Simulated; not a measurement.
# Ba2YCu4O8, PBE +U: a self-consistent calculation at fixed positions

Program: an electronic-structure code (development build), plane waves with its own PAW datasets. The cell is strained, with displaced atoms. It was generated, and needn't be a real material.

## Input

Lengths are in Å, energies in eV and positions fractional. Keys for the starting density, mixing and convergence are left out.

```yaml
crystal:
  lattice:
    - [-3.773992, -0.005967, 0.041303]
    - [-0.00602, -3.790634, 0.077317]
    - [-0.14323, 1.623966, 13.432047]
  atoms:
    - { symbol: Ba, position: [0.506761, 0.638088, 0.272158] }
    - { symbol: Ba, position: [0.501107, 0.366625, 0.72808] }
    - { symbol: "Y", position: [0.508291, 0.501233, 0.998152] }
    - { symbol: Cu, position: [0.994458, 0.220452, 0.426699], spin: 1.0 }
    - { symbol: Cu, position: [0.009279, 0.785649, 0.574389], spin: 1.0 }
    - { symbol: Cu, position: [0.997268, 0.049839, 0.121089], spin: -1.0 }
    - { symbol: Cu, position: [0.990501, 0.937905, 0.874962], spin: -1.0 }
    - { symbol: O, position: [0.995711, 0.144718, 0.289951] }
    - { symbol: O, position: [0.001091, 0.865997, 0.711144] }
    - { symbol: O, position: [0.503213, 0.042767, 0.107636] }
    - { symbol: O, position: [0.502404, 0.955316, 0.894658] }
    - { symbol: O, position: [0.990361, 0.552306, 0.108494] }
    - { symbol: O, position: [0.997639, 0.4444, 0.894814] }
    - { symbol: O, position: [0.992589, 0.715583, 0.438692] }
    - { symbol: O, position: [0.99005, 0.28715, 0.561829] }
kpoints:
  mp_grid: { grid: [5, 5, 2], shift: [0.5, 0.0, 0.5] }
magnetization:
  spin_polarized: true
scf:
  occupations: { method: cold, width: 0.1453 }
hamiltonian:
  pseudopotentials: { kind: paw }
  xc: pbe
  hubbard:
    projectors: all-electron-ortho-atomic
    sites: [{ species: Cu, l: d, u_eff: 5.05 }]
basis:
  ecutwfc: 420
```

## Result

- Free energy: -46787.6928 eV per cell, -3119.1795 eV per atom (its zero depends on the PAW datasets)
- Energy extrapolated to zero smearing: -46787.6992 eV per cell
- Valence electrons: 155
- k-points at the start of the run: 25
- Spin: collinear
- Total spin moment of the cell: about -0.5 μB

Electrons near each atom are the smooth valence density's integral over a sphere (radii in Å: Ba 1.40, Y 1.40, Cu 1.40, O 0.95). The spheres may overlap, only waves up to 11 Å⁻¹ are summed, and the values aren't ionic charges. The spin moments are the program's own, from other spheres that don't overlap.

| Atom | Electrons | Spin moment, μB |
|---|---|---|
| Ba 1 | 7.41 | 0.00 |
| Ba 2 | 7.41 | 0.00 |
| Y 3 | 9.03 | 0.00 |
| Cu 4 | 19.67 | -0.17 |
| Cu 5 | 19.64 | -0.18 |
| Cu 6 | 19.51 | -0.08 |
| Cu 7 | 19.49 | 0.03 |
| O 8 | 5.66 | -0.02 |
| O 9 | 5.67 | -0.02 |
| O 10 | 5.71 | -0.01 |
| O 11 | 5.72 | 0.00 |
| O 12 | 5.70 | -0.01 |
| O 13 | 5.71 | 0.00 |
| O 14 | 5.67 | -0.02 |
| O 15 | 5.67 | -0.02 |

Long-wave Fourier components of the smooth valence density, as its integral over the cell times exp(-iG·r), in electrons:

| h k l | d, Å | Re | Im |
|---|---|---|---|
| 0 0 1 | 13.460 | 5.93 | 0.43 |
| 0 0 2 | 6.730 | 19.5 | 0.06 |
| 0 0 3 | 4.487 | -22.2 | -0.32 |
| 1 0 0 | 3.773 | 66.8 | 2.64 |
| 0 1 0 | 3.772 | 27.4 | 0.94 |
| 0 1 -1 | 3.731 | 27.9 | 0.58 |
| 1 0 1 | 3.654 | -21.7 | 1.68 |
| 1 0 -1 | 3.613 | -22.8 | 1.09 |
| 0 1 1 | 3.542 | -7.26 | 1.26 |
| 0 1 -2 | 3.441 | -12.3 | 0.63 |
| 0 0 4 | 3.365 | -37.3 | -0.61 |
| 1 0 2 | 3.322 | 17.4 | 0.10 |
| 1 0 -2 | 3.261 | 20.4 | 0.55 |
| 0 1 2 | 3.159 | 5.89 | -1.26 |

This state isn't known to be the ground state.
